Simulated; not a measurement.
# Th2S2O2, PBE with spin-orbit coupling: a self-consistent calculation at fixed positions

Program: an electronic-structure code (development build), plane waves with its own PAW datasets. The cell is a known structure type with other elements put in, at an estimated volume. It was generated, and needn't be a real material.

## Input

Lengths are in Å, energies in eV and positions fractional. Keys for the starting density, mixing and convergence are left out.

```yaml
crystal:
  lattice:
    - [3.931988, 0.0, 0.0]
    - [0.0, 3.931988, 0.0]
    - [0.0, 0.0, 6.870213]
  atoms:
    - { symbol: Th, position: [0.25, 0.25, 0.18955] }
    - { symbol: Th, position: [0.75, 0.75, 0.81045] }
    - { symbol: S, position: [0.25, 0.25, 0.6367] }
    - { symbol: S, position: [0.75, 0.75, 0.3633] }
    - { symbol: O, position: [0.75, 0.25, 0.0] }
    - { symbol: O, position: [0.25, 0.75, 0.0] }
kpoints:
  mp_grid: { grid: [5, 5, 3], shift: [0.5, 0.5, 0.0] }
magnetization:
  noncollinear: true
  spin_orbit: true
scf:
  occupations: { method: cold, width: 0.0373 }
hamiltonian:
  pseudopotentials: { kind: paw_fr }
  xc: pbe
basis:
  ecutwfc: 420
```

## Result

- Free energy: -29565.9699 eV per cell, -4927.6617 eV per atom (its zero depends on the PAW datasets)
- Energy extrapolated to zero smearing: -29565.9699 eV per cell
- Valence electrons: 48
- k-points at the start of the run: 12
- Spin: spinor wavefunctions, with every site's spin moment under 0.01 μB

Electrons near each atom are the smooth valence density's integral over a sphere (radii in Å: Th 1.40, S 1.32, O 0.95). The spheres may overlap, only waves up to 11 Å⁻¹ are summed, and the values aren't ionic charges.

| Atom | Electrons |
|---|---|
| Th 1 | 8.57 |
| Th 2 | 8.57 |
| S 3 | 5.39 |
| S 4 | 5.39 |
| O 5 | 5.79 |
| O 6 | 5.79 |

Long-wave Fourier components of the smooth valence density, as its integral over the cell times exp(-iG·r), in electrons:

| h k l | d, Å | Re | Im |
|---|---|---|---|
| 0 0 1 | 6.870 | 11.5 | 0.00 |
| 0 0 2 | 3.435 | 1.59 | 0.00 |
| 0 1 1 | 3.413 | -4.02 | 0.00 |
| 0 1 -1 | 3.413 | 4.02 | 0.00 |
| 1 0 1 | 3.413 | -4.02 | 0.00 |
| 1 0 -1 | 3.413 | 4.02 | 0.00 |
| 1 1 0 | 2.780 | -2.62 | 0.00 |
| 1 -1 0 | 2.780 | 2.62 | 0.00 |
| 0 1 2 | 2.587 | -7.73 | 0.00 |
| 0 1 -2 | 2.587 | 7.73 | 0.00 |
| 1 0 2 | 2.587 | -7.73 | 0.00 |
| 1 0 -2 | 2.587 | 7.73 | 0.00 |
| 1 1 1 | 2.577 | 8.61 | 0.00 |
| 1 1 -1 | 2.577 | 8.61 | 0.00 |

This state isn't known to be the ground state.
